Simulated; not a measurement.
# O8Hg2I4, r2SCAN: a self-consistent calculation at fixed positions

Program: an electronic-structure code (development build), plane waves with its own PAW datasets. The cell is a stack of two films. It was generated, and needn't be a real material.

## Input

Lengths are in Å, energies in eV and positions fractional. Keys for the starting density, mixing and convergence are left out.

```yaml
crystal:
  lattice:
    - [3.48718, 0.000396, -0.003278]
    - [-0.638931, 16.023526, 0.025774]
    - [-0.006438, 0.010808, 6.839339]
  atoms:
    - { symbol: O, position: [0.269682, 0.604358, 0.203267] }
    - { symbol: O, position: [0.550035, 0.174429, 0.068869] }
    - { symbol: O, position: [0.058901, 0.168848, 0.170103] }
    - { symbol: O, position: [0.774607, 0.607138, 0.108899] }
    - { symbol: O, position: [0.970293, 0.981733, 0.15684] }
    - { symbol: O, position: [0.870639, 0.794528, 0.127741] }
    - { symbol: O, position: [0.452889, 0.982864, 0.236236] }
    - { symbol: O, position: [0.374323, 0.795758, 0.032911] }
    - { symbol: Hg, position: [0.132981, 0.089832, 0.642375] }
    - { symbol: Hg, position: [0.637317, 0.592962, 0.64121] }
    - { symbol: I, position: [0.634647, 0.212617, 0.732745] }
    - { symbol: I, position: [0.627137, 0.770631, 0.415471] }
    - { symbol: I, position: [0.157619, 0.468196, 0.550026] }
    - { symbol: I, position: [0.116903, 0.909761, 0.867642] }
kpoints:
  mp_grid: { grid: [5, 2, 3], shift: [0.5, 0.0, 0.5] }
magnetization:
  spin_polarized: false
scf:
  occupations: { method: fermi_dirac }
  lower_state_search: "off"
hamiltonian:
  pseudopotentials: { kind: paw }
  xc: r2scan
total_charge: -1
basis:
  ecutwfc: 500
```

## Result

- Free energy: -62275.5640 eV per cell, -4448.2546 eV per atom (its zero depends on the PAW datasets)
- Energy extrapolated to zero smearing: -62275.3717 eV per cell
- Valence electrons: 157
- k-points at the start of the run: 16
- Spin: not polarised

Electrons near each atom are the smooth valence density's integral over a sphere (radii in Å: O 0.95, Hg 1.40, I 1.40). The spheres may overlap, only waves up to 11 Å⁻¹ are summed, and the values aren't ionic charges.

| Atom | Electrons |
|---|---|
| O 1 | 5.23 |
| O 2 | 5.25 |
| O 3 | 5.23 |
| O 4 | 5.22 |
| O 5 | 5.27 |
| O 6 | 5.35 |
| O 7 | 5.27 |
| O 8 | 5.33 |
| Hg 9 | 18.55 |
| Hg 10 | 18.50 |
| I 11 | 15.13 |
| I 12 | 14.93 |
| I 13 | 15.17 |
| I 14 | 14.86 |

Long-wave Fourier components of the smooth valence density, as its integral over the cell times exp(-iG·r), in electrons:

| h k l | d, Å | Re | Im |
|---|---|---|---|
| 0 1 0 | 16.023 | 15.3 | 15.8 |
| 0 2 0 | 8.012 | 5.19 | -28.9 |
| 0 0 1 | 6.839 | -14.4 | 18.9 |
| 0 1 1 | 6.297 | 46.9 | 2.35 |
| 0 1 -1 | 6.283 | 3.44 | 3.79 |
| 0 3 0 | 5.341 | -31.1 | 10.9 |
| 0 2 1 | 5.210 | 0.17 | 23.5 |
| 0 2 -1 | 5.194 | -22.5 | 4.09 |
| 0 3 1 | 4.216 | -9.00 | 13.7 |
| 0 3 -1 | 4.203 | 19.7 | 36.8 |
| 0 4 0 | 4.006 | -0.60 | -0.49 |
| 1 0 0 | 3.484 | -0.47 | -1.02 |
| 0 4 1 | 3.461 | -13.5 | -3.21 |
| 0 4 -1 | 3.452 | -7.86 | 28.7 |

This state isn't known to be the ground state.
